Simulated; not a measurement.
# Pd4Sm2Al6, a composed functional: a self-consistent calculation at fixed positions

Program: an electronic-structure code (development build), plane waves with its own PAW datasets. The cell is strained, with displaced atoms. It was generated, and needn't be a real material.

## Input

Lengths are in Å, energies in eV and positions fractional. Keys for the starting density, mixing and convergence are left out.

```yaml
crystal:
  lattice:
    - [2.817833, 4.792626, -0.160559]
    - [-2.837337, 4.803887, -0.040431]
    - [-0.186401, -0.18006, 8.236865]
  atoms:
    - { symbol: Pd, position: [0.327821, 0.32674, 0.996349] }
    - { symbol: Pd, position: [0.305847, 0.350034, 0.528282] }
    - { symbol: Pd, position: [0.665029, 0.668572, 0.046427] }
    - { symbol: Pd, position: [0.653484, 0.772469, 0.499279] }
    - { symbol: Sm, position: [0.974972, 0.995873, 0.020052] }
    - { symbol: Sm, position: [0.988635, 0.996981, 0.48359] }
    - { symbol: Al, position: [0.520242, 0.504262, 0.247059] }
    - { symbol: Al, position: [0.46899, 0.524249, 0.741707] }
    - { symbol: Al, position: [0.518472, 0.981091, 0.247001] }
    - { symbol: Al, position: [0.451851, 0.957547, 0.750396] }
    - { symbol: Al, position: [0.029503, 0.481708, 0.263402] }
    - { symbol: Al, position: [0.041378, 0.510128, 0.778834] }
kpoints:
  mp_grid: { grid: [4, 4, 3], shift: [0.5, 0.5, 0.5] }
magnetization:
  spin_polarized: false
scf:
  occupations: { method: fermi_dirac }
  lower_state_search: "off"
hamiltonian:
  pseudopotentials: { kind: paw }
  xc:
    exchange: { pbe: { weight: 1.0, kappa: 1.167, mu: 0.1664 } }
    correlation: { pbe: { weight: 1.0, beta: 0.0433 } }
basis:
  ecutwfc: 420
```

## Result

- Free energy: -47378.2294 eV per cell, -3948.1858 eV per atom (its zero depends on the PAW datasets)
- Energy extrapolated to zero smearing: -47377.3752 eV per cell
- Valence electrons: 122
- k-points at the start of the run: 24
- Spin: not polarised

Electrons near each atom are the smooth valence density's integral over a sphere (radii in Å: Pd 1.40, Sm 1.40, Al 1.40). The spheres may overlap, only waves up to 11 Å⁻¹ are summed, and the values aren't ionic charges.

| Atom | Electrons |
|---|---|
| Pd 1 | 17.52 |
| Pd 2 | 17.51 |
| Pd 3 | 17.62 |
| Pd 4 | 17.54 |
| Sm 5 | 13.66 |
| Sm 6 | 13.71 |
| Al 7 | 2.35 |
| Al 8 | 2.35 |
| Al 9 | 2.61 |
| Al 10 | 2.32 |
| Al 11 | 2.30 |
| Al 12 | 2.44 |

Long-wave Fourier components of the smooth valence density, as its integral over the cell times exp(-iG·r), in electrons:

| h k l | d, Å | Re | Im |
|---|---|---|---|
| 0 0 1 | 8.225 | -0.30 | -4.92 |
| 0 1 0 | 4.880 | -0.06 | 3.99 |
| 1 0 0 | 4.857 | -7.62 | -0.54 |
| 1 1 0 | 4.795 | -16.8 | 8.05 |
| 1 0 -1 | 4.296 | -8.55 | 3.04 |
| 0 1 1 | 4.227 | -1.75 | -5.67 |
| 1 1 -1 | 4.222 | 10.9 | -2.57 |
| 0 1 -1 | 4.168 | -12.6 | -1.16 |
| 0 0 2 | 4.113 | 67.6 | -12.1 |
| 1 0 1 | 4.077 | 6.93 | 0.12 |
| 1 1 1 | 4.067 | -0.16 | -5.86 |
| 1 0 -2 | 3.235 | -5.27 | -4.98 |
| 1 1 -2 | 3.190 | -7.95 | 3.41 |
| 0 1 2 | 3.170 | 6.25 | 5.83 |

This state isn't known to be the ground state.
